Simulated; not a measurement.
# Cs2La2Cd2Te6, PBEsol: a self-consistent calculation at fixed positions

Program: an electronic-structure code (development build), plane waves with its own PAW datasets. The cell is a slab in vacuum. It was generated, and needn't be a real material.

## Input

Lengths are in Å, energies in eV and positions fractional. Keys for the starting density, mixing and convergence are left out.

```yaml
crystal:
  lattice:
    - [4.628468, 0.0, 0.0]
    - [-0.020837, -12.202248, 0.0]
    - [0.0, 0.0, 23.91001101]
  atoms:
    - { symbol: Cs, position: [0.129793, 0.717357, 0.45158459] }
    - { symbol: Cs, position: [0.666022, 0.257874, 0.42539798] }
    - { symbol: La, position: [0.615336, 0.511264, 0.59162156] }
    - { symbol: La, position: [0.68842, 0.026279, 0.61688895] }
    - { symbol: Cd, position: [0.10969, 0.777362, 0.63822934] }
    - { symbol: Cd, position: [0.178178, 0.248755, 0.56298448] }
    - { symbol: Te, position: [0.646441, 0.742739, 0.56740644] }
    - { symbol: Te, position: [0.682428, 0.252051, 0.64450037] }
    - { symbol: Te, position: [0.67067, 0.534827, 0.35985621] }
    - { symbol: Te, position: [0.100132, 0.030863, 0.52220372] }
    - { symbol: Te, position: [0.147393, 0.460365, 0.51326627] }
    - { symbol: Te, position: [0.591158, 0.960766, 0.35549963] }
kpoints:
  mp_grid: { grid: [4, 2, 1], shift: [0.0, 0.0, 0.0] }
magnetization:
  spin_polarized: false
scf:
  occupations: { method: fermi_dirac }
  lower_state_search: "off"
hamiltonian:
  pseudopotentials: { kind: paw }
  xc: pbesol
efield:
  axis: 3
  dipole_correction: true
  amplitude: -0.124
basis:
  ecutwfc: 420
```

## Result

- Free energy: -81274.7507 eV per cell, -6772.8959 eV per atom (its zero depends on the PAW datasets)
- Energy extrapolated to zero smearing: -81274.5242 eV per cell
- Valence electrons: 176
- k-points at the start of the run: 6
- Spin: not polarised

Electrons near each atom are the smooth valence density's integral over a sphere (radii in Å: Cs 1.40, La 1.40, Cd 1.40, Te 1.40). The spheres may overlap, only waves up to 11 Å⁻¹ are summed, and the values aren't ionic charges.

| Atom | Electrons |
|---|---|
| Cs 1 | 6.69 |
| Cs 2 | 6.67 |
| La 3 | 8.25 |
| La 4 | 8.22 |
| Cd 5 | 18.68 |
| Cd 6 | 18.69 |
| Te 7 | 14.23 |
| Te 8 | 14.21 |
| Te 9 | 13.92 |
| Te 10 | 14.11 |
| Te 11 | 14.20 |
| Te 12 | 13.88 |

Long-wave Fourier components of the smooth valence density, as its integral over the cell times exp(-iG·r), in electrons:

| h k l | d, Å | Re | Im |
|---|---|---|---|
| 0 0 1 | 23.910 | -140 | 27.0 |
| 0 1 0 | 12.202 | 0.49 | -0.87 |
| 0 0 2 | 11.955 | 56.9 | -44.1 |
| 0 1 1 | 10.869 | 6.11 | 8.12 |
| 0 1 -1 | 10.869 | -2.67 | -1.30 |
| 0 1 2 | 8.540 | -11.7 | -15.4 |
| 0 1 -2 | 8.540 | -0.58 | -2.62 |
| 0 0 3 | 7.970 | 17.9 | 46.8 |
| 0 1 3 | 6.673 | 12.3 | 17.3 |
| 0 1 -3 | 6.673 | 4.37 | 8.97 |
| 0 2 0 | 6.101 | -9.47 | 1.17 |
| 0 0 4 | 5.978 | -44.2 | -38.0 |
| 0 2 1 | 5.912 | 5.49 | -38.2 |
| 0 2 -1 | 5.912 | 8.83 | 39.1 |

This state isn't known to be the ground state.
